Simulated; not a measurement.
# ReCaSr2O6, PBE: a self-consistent calculation at fixed positions

Program: an electronic-structure code (development build), plane waves with its own PAW datasets. The cell is a known structure type with other elements put in, at an estimated volume. It was generated, and needn't be a real material.

## Input

Lengths are in Å, energies in eV and positions fractional. Keys for the starting density, mixing and convergence are left out.

```yaml
crystal:
  lattice:
    - [0.0, 4.19027496, 4.19027496]
    - [4.19027496, 0.0, 4.19027496]
    - [4.19027496, 4.19027496, 0.0]
  atoms:
    - { symbol: Re, position: [0.0, 0.0, 0.0], spin: 2.0 }
    - { symbol: Ca, position: [0.5, 0.5, 0.5] }
    - { symbol: Sr, position: [0.25, 0.25, 0.25] }
    - { symbol: Sr, position: [0.75, 0.75, 0.75] }
    - { symbol: O, position: [0.772058519, 0.227941481, 0.227941481] }
    - { symbol: O, position: [0.227941481, 0.772058519, 0.772058519] }
    - { symbol: O, position: [0.227941481, 0.772058519, 0.227941481] }
    - { symbol: O, position: [0.772058519, 0.227941481, 0.772058519] }
    - { symbol: O, position: [0.227941481, 0.227941481, 0.772058519] }
    - { symbol: O, position: [0.772058519, 0.772058519, 0.227941481] }
kpoints:
  mp_grid: { grid: [4, 4, 4], shift: [0.0, 0.0, 0.0] }
magnetization:
  spin_polarized: true
scf:
  occupations: { method: fermi_dirac, width: 0.0378 }
hamiltonian:
  pseudopotentials: { kind: paw }
  xc: pbe
basis:
  ecutwfc: 420
```

## Result

- Free energy: -23187.8033 eV per cell, -2318.7803 eV per atom (its zero depends on the PAW datasets)
- Energy extrapolated to zero smearing: -23187.7949 eV per cell
- Valence electrons: 81
- k-points at the start of the run: 8
- Spin: collinear
- Total spin moment of the cell: about 0.7 μB

Electrons near each atom are the smooth valence density's integral over a sphere (radii in Å: Re 1.40, Ca 1.40, Sr 1.40, O 0.95). The spheres may overlap, only waves up to 11 Å⁻¹ are summed, and the values aren't ionic charges. The spin moments are the program's own, from other spheres that don't overlap.

| Atom | Electrons | Spin moment, μB |
|---|---|---|
| Re 1 | 14.78 | 0.29 |
| Ca 2 | 8.81 | 0.01 |
| Sr 3 | 7.93 | 0.01 |
| Sr 4 | 7.93 | 0.01 |
| O 5 | 5.71 | 0.01 |
| O 6 | 5.71 | 0.01 |
| O 7 | 5.71 | 0.01 |
| O 8 | 5.71 | 0.01 |
| O 9 | 5.71 | 0.01 |
| O 10 | 5.71 | 0.01 |

Long-wave Fourier components of the smooth valence density, as its integral over the cell times exp(-iG·r), in electrons:

| h k l | d, Å | Re | Im |
|---|---|---|---|
| 0 0 1 | 4.838 | 8.18 | 0.00 |
| 0 1 0 | 4.838 | 8.18 | 0.00 |
| 1 0 0 | 4.838 | 8.18 | 0.00 |
| 1 1 1 | 4.838 | 8.18 | 0.00 |
| 0 1 1 | 4.190 | 16.0 | 0.00 |
| 1 0 1 | 4.190 | 16.0 | 0.00 |
| 1 1 0 | 4.190 | 16.0 | 0.00 |
| 0 1 -1 | 2.963 | 14.3 | 0.00 |
| 1 0 -1 | 2.963 | 14.3 | 0.00 |
| 1 1 2 | 2.963 | 14.3 | 0.00 |
| 1 2 1 | 2.963 | 14.3 | 0.00 |
| 1 -1 0 | 2.963 | 14.3 | 0.00 |
| 2 1 1 | 2.963 | 14.3 | 0.00 |
| 0 1 2 | 2.527 | 0.67 | 0.00 |

This state isn't known to be the ground state.
